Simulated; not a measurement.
# Sb2Na2Ti2O, PBE +U: a self-consistent calculation at fixed positions

Program: an electronic-structure code (development build), plane waves with its own PAW datasets. The cell is strained, with displaced atoms. It was generated, and needn't be a real material.

## Input

Lengths are in Å, energies in eV and positions fractional. Keys for the starting density, mixing and convergence are left out.

```yaml
crystal:
  lattice:
    - [0.035471, 4.118992, -0.007335]
    - [4.200805, 0.035471, 0.040673]
    - [2.037049, 2.091854, -8.123391]
  atoms:
    - { symbol: Sb, position: [0.131999, 0.136745, 0.769282] }
    - { symbol: Sb, position: [0.874575, 0.913384, 0.247353] }
    - { symbol: Na, position: [0.318639, 0.414719, 0.375936] }
    - { symbol: Na, position: [0.697008, 0.697924, 0.646039] }
    - { symbol: Ti, position: [0.473931, 0.915865, 0.99885], spin: 1, spin_axis: [1.0, 0.0, 0.0] }
    - { symbol: Ti, position: [0.973275, 0.459255, 0.002484], spin: 1, spin_axis: [-0.5, 0.86602, 0.0] }
    - { symbol: O, position: [0.50986, 0.514661, 0.985484] }
kpoints:
  mp_grid: { grid: [5, 5, 3], shift: [0.5, 0.0, 0.0] }
magnetization:
  noncollinear: true
  spin_orbit: false
scf:
  occupations: { method: fermi_dirac }
hamiltonian:
  pseudopotentials: { kind: paw }
  xc: pbe
  hubbard:
    projectors: all-electron-ortho-atomic
    sites: [{ species: Ti, l: d, u: 5.47, j: 0.86 }]
basis:
  ecutwfc: 420
```

## Result

- Free energy: -21505.1758 eV per cell, -3072.1680 eV per atom (its zero depends on the PAW datasets)
- Energy extrapolated to zero smearing: -21505.1507 eV per cell
- Valence electrons: 78
- k-points at the start of the run: 75
- Spin: spinor wavefunctions
- Total spin moment of the cell: about (1.1, 1.7, 0.0) μB

Electrons near each atom are the smooth valence density's integral over a sphere (radii in Å: Sb 1.40, Na 1.40, Ti 1.40, O 0.95). The spheres may overlap, only waves up to 11 Å⁻¹ are summed, and the values aren't ionic charges. The spin moments are the program's own, under a smooth weight round each atom that overlaps its neighbours', so an atom can show some of a neighbour's spin and they needn't add up to the total.

| Atom | Electrons | Spin moment (x, y, z), μB |
|---|---|---|
| Sb 1 | 13.40 | -0.02, -0.04, 0.00 |
| Sb 2 | 13.33 | -0.04, -0.04, 0.00 |
| Na 3 | 8.32 | 0.00, 0.00, 0.00 |
| Na 4 | 8.32 | 0.00, 0.00, 0.00 |
| Ti 5 | 11.61 | 0.43, 0.66, 0.00 |
| Ti 6 | 11.17 | 0.52, 0.77, 0.00 |
| O 7 | 5.87 | 0.07, 0.09, 0.00 |

Eigenvalues of the Hubbard occupation matrices (spin and orbital together):

- Ti 5 3d: 0.04 0.13 0.13 0.14 0.22 0.25 0.25 0.28 0.35 0.92
- Ti 6 3d: 0.04 0.08 0.08 0.09 0.19 0.22 0.23 0.25 0.58 0.95

Long-wave Fourier components of the smooth valence density, as its integral over the cell times exp(-iG·r), in electrons:

| h k l | d, Å | Re | Im |
|---|---|---|---|
| 0 0 1 | 8.139 | 18.5 | 1.12 |
| 0 1 0 | 4.086 | 2.04 | 3.30 |
| 0 0 2 | 4.069 | -1.03 | 3.34 |
| 0 1 1 | 4.047 | 6.76 | 0.25 |
| 1 0 1 | 3.996 | 5.29 | -0.75 |
| 1 0 0 | 3.989 | 4.65 | 0.29 |
| 0 1 -1 | 3.353 | -3.59 | -0.01 |
| 0 1 2 | 3.290 | -7.65 | -0.36 |
| 1 0 2 | 3.287 | -2.59 | -1.96 |
| 1 0 -1 | 3.275 | -4.57 | 0.76 |
| 1 1 1 | 2.966 | 21.1 | -17.8 |
| 1 -1 0 | 2.916 | 19.8 | 9.47 |
| 1 1 0 | 2.797 | -12.1 | -5.72 |
| 1 1 2 | 2.777 | -14.9 | -2.06 |

This state isn't known to be the ground state.
